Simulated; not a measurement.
# Al4I2La4, r2SCAN: a self-consistent calculation at fixed positions

Program: an electronic-structure code (development build), plane waves with its own PAW datasets. The cell is strained, with displaced atoms. It was generated, and needn't be a real material.

## Input

Lengths are in Å, energies in eV and positions fractional. Keys for the starting density, mixing and convergence are left out.

```yaml
crystal:
  lattice:
    - [4.344926, -0.000759, -0.003284]
    - [-2.173121, 3.805689, -0.008182]
    - [-0.013226, -0.045682, 17.557303]
  atoms:
    - { symbol: Al, position: [0.679835, 0.35993, 0.000589] }
    - { symbol: Al, position: [0.229731, 0.643371, 0.513129] }
    - { symbol: Al, position: [0.660652, 0.313791, 0.484276] }
    - { symbol: Al, position: [0.288392, 0.571911, 0.001697] }
    - { symbol: I, position: [0.330358, 0.604008, 0.247889] }
    - { symbol: I, position: [0.686789, 0.398532, 0.747269] }
    - { symbol: La, position: [0.967233, 0.903956, 0.118372] }
    - { symbol: La, position: [0.959779, 0.907774, 0.618046] }
    - { symbol: La, position: [0.010388, 0.003149, 0.382337] }
    - { symbol: La, position: [0.955215, 0.002219, 0.880099] }
kpoints:
  mp_grid: { grid: [5, 5, 1], shift: [0.0, 0.0, 0.0] }
magnetization:
  spin_polarized: false
scf:
  occupations: { method: fermi_dirac }
  lower_state_search: "off"
hamiltonian:
  pseudopotentials: { kind: paw }
  xc: r2scan
basis:
  ecutwfc: 500
```

## Result

- Free energy: -42283.0985 eV per cell, -4228.3098 eV per atom (its zero depends on the PAW datasets)
- Energy extrapolated to zero smearing: -42282.9985 eV per cell
- Valence electrons: 90
- k-points at the start of the run: 13
- Spin: not polarised

Electrons near each atom are the smooth valence density's integral over a sphere (radii in Å: Al 1.40, I 1.40, La 1.40). The spheres may overlap, only waves up to 11 Å⁻¹ are summed, and the values aren't ionic charges.

| Atom | Electrons |
|---|---|
| Al 1 | 2.37 |
| Al 2 | 2.38 |
| Al 3 | 2.33 |
| Al 4 | 2.35 |
| I 5 | 15.17 |
| I 6 | 15.19 |
| La 7 | 8.22 |
| La 8 | 8.26 |
| La 9 | 8.22 |
| La 10 | 8.20 |

Long-wave Fourier components of the smooth valence density, as the integral over the cell of the density times exp(-iG·r), in electrons:

| h k l | d, Å | Re | Im |
|---|---|---|---|
| 0 0 1 | 17.557 | -0.16 | 0.00 |
| 0 0 2 | 8.779 | -18.1 | -0.95 |
| 0 0 3 | 5.852 | 0.03 | -0.35 |
| 0 0 4 | 4.389 | 5.86 | 1.41 |
| 0 1 0 | 3.805 | -1.90 | 5.69 |
| 1 -1 0 | 3.774 | 14.1 | -2.64 |
| 1 0 0 | 3.773 | 9.97 | 4.04 |
| 0 1 -1 | 3.723 | -14.7 | 0.15 |
| 0 1 1 | 3.715 | 13.4 | 0.03 |
| 1 0 -1 | 3.692 | 22.0 | -0.20 |
| 1 -1 1 | 3.691 | 22.1 | 0.76 |
| 1 -1 -1 | 3.689 | -20.9 | 2.93 |
| 1 0 1 | 3.686 | -22.9 | 2.08 |
| 0 0 5 | 3.511 | 0.19 | -0.41 |

This state isn't known to be the ground state.
